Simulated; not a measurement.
# TbF3, PBE: a self-consistent calculation at fixed positions

Program: an electronic-structure code (development build), plane waves with its own PAW datasets. The system is an isolated atom, molecule or cluster in a periodic box.

## Input

Lengths are in Å, energies in eV and positions fractional. Keys for the starting density, mixing and convergence are left out.

```yaml
crystal:
  lattice:
    - [16.045272, 0.0, 0.0]
    - [0.0, 16.045272, 0.0]
    - [0.0, 0.0, 16.045272]
  atoms:
    - { symbol: Tb, position: [0.5, 0.5, 0.5] }
    - { symbol: F, position: [0.65602706, 0.5, 0.5] }
    - { symbol: F, position: [0.42198647, 0.635123397, 0.5] }
    - { symbol: F, position: [0.42198647, 0.364876603, 0.5] }
kpoints:
  mp_grid: { grid: [1, 1, 1], shift: [0.0, 0.0, 0.0] }
magnetization:
  spin_polarized: false
scf:
  occupations: { method: gaussian, width: 0.0701 }
  lower_state_search: "off"
hamiltonian:
  pseudopotentials: { kind: paw }
  xc: pbe
basis:
  ecutwfc: 420
```

## Result

- Free energy: -12363.7113 eV per cell, -3090.9278 eV per atom (its zero depends on the PAW datasets)
- Energy extrapolated to zero smearing: -12363.7040 eV per cell
- Valence electrons: 40
- k-points at the start of the run: 1
- Spin: not polarised

Electrons near each atom are the smooth valence density's integral over a sphere (radii in Å: Tb 1.40, F 0.96). The spheres may overlap, only waves up to 11 Å⁻¹ are summed, and the values aren't ionic charges.

| Atom | Electrons |
|---|---|
| Tb 1 | 16.48 |
| F 2 | 6.55 |
| F 3 | 6.55 |
| F 4 | 6.55 |

Long-wave Fourier components of the smooth valence density, as its integral over the cell times exp(-iG·r), in electrons:

| h k l | d, Å | Re | Im |
|---|---|---|---|
| 0 0 1 | 16.045 | -39.5 | 0.00 |
| 0 1 0 | 16.045 | -34.4 | 0.00 |
| 1 0 0 | 16.045 | -34.4 | -0.82 |
| 0 1 1 | 11.346 | 34.0 | 0.00 |
| 0 1 -1 | 11.346 | 34.0 | 0.00 |
| 1 0 1 | 11.346 | 34.0 | 0.81 |
| 1 0 -1 | 11.346 | 34.0 | 0.81 |
| 1 1 0 | 11.346 | 29.5 | -1.53 |
| 1 -1 0 | 11.346 | 29.5 | -1.53 |
| 1 1 1 | 9.264 | -29.1 | 1.51 |
| 1 1 -1 | 9.264 | -29.1 | 1.51 |
| 1 -1 1 | 9.264 | -29.1 | 1.51 |
| 1 -1 -1 | 9.264 | -29.1 | 1.51 |
| 0 0 2 | 8.023 | 38.0 | 0.00 |

A later search on this cell and these settings reached a state 1.1 meV per atom lower, so the state above isn't the ground state.
